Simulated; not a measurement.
# Cu2Si2Ho2, PBE: a self-consistent calculation at fixed positions

Program: an electronic-structure code (development build), plane waves with its own PAW datasets. The cell matches entry 1542218 of the Crystallography Open Database, at 1.013 times its volume per atom.

## Input

Lengths are in Å, energies in eV and positions fractional. Keys for the starting density, mixing and convergence are left out.

```yaml
crystal:
  lattice:
    - [4.155441, 0.0, 0.0]
    - [-2.07772, 3.59872, 0.0]
    - [0.0, 0.0, 7.387785]
  atoms:
    - { symbol: Cu, position: [0.3333, 0.6667, 0.25] }
    - { symbol: Cu, position: [0.6666, 0.3333, 0.75] }
    - { symbol: Si, position: [0.3333, 0.6667, 0.75] }
    - { symbol: Si, position: [0.6666, 0.3333, 0.25] }
    - { symbol: Ho, position: [0.0, 0.0, 0.0] }
    - { symbol: Ho, position: [0.0, 0.0, 0.5] }
kpoints:
  mp_grid: { grid: [5, 5, 3], shift: [0.0, 0.0, 0.0] }
magnetization:
  spin_polarized: false
scf:
  occupations: { method: fermi_dirac }
  lower_state_search: "off"
hamiltonian:
  pseudopotentials: { kind: paw }
  xc: pbe
basis:
  ecutwfc: 420
```

## Result

- Free energy: -37159.3239 eV per cell, -6193.2206 eV per atom (its zero depends on the PAW datasets)
- Energy extrapolated to zero smearing: -37158.6409 eV per cell
- Valence electrons: 88
- k-points at the start of the run: 18
- Spin: not polarised

Electrons near each atom are the smooth valence density's integral over a sphere (radii in Å: Cu 1.40, Si 1.40, Ho 1.40). The spheres may overlap, only waves up to 11 Å⁻¹ are summed, and the values aren't ionic charges.

| Atom | Electrons |
|---|---|
| Cu 1 | 18.77 |
| Cu 2 | 18.77 |
| Si 3 | 3.43 |
| Si 4 | 3.43 |
| Ho 5 | 18.99 |
| Ho 6 | 18.99 |

Long-wave Fourier components of the smooth valence density, as its integral over the cell times exp(-iG·r), in electrons:

| h k l | d, Å | Re | Im |
|---|---|---|---|
| 0 0 2 | 3.694 | -4.38 | 0.00 |
| 0 1 0 | 3.599 | 12.9 | 0.00 |
| 1 0 0 | 3.599 | 12.9 | -0.01 |
| 1 -1 0 | 3.599 | 12.9 | -0.01 |
| 0 1 1 | 3.235 | 23.7 | 0.00 |
| 0 1 -1 | 3.235 | -23.7 | 0.00 |
| 1 0 1 | 3.235 | -23.7 | -0.01 |
| 1 0 -1 | 3.235 | 23.7 | 0.01 |
| 1 -1 1 | 3.235 | 23.7 | 0.01 |
| 1 -1 -1 | 3.235 | -23.7 | -0.01 |
| 0 1 2 | 2.578 | 38.3 | 0.00 |
| 0 1 -2 | 2.578 | 38.3 | 0.00 |
| 1 0 2 | 2.578 | 38.3 | 0.00 |
| 1 0 -2 | 2.578 | 38.3 | 0.00 |

This state isn't known to be the ground state.
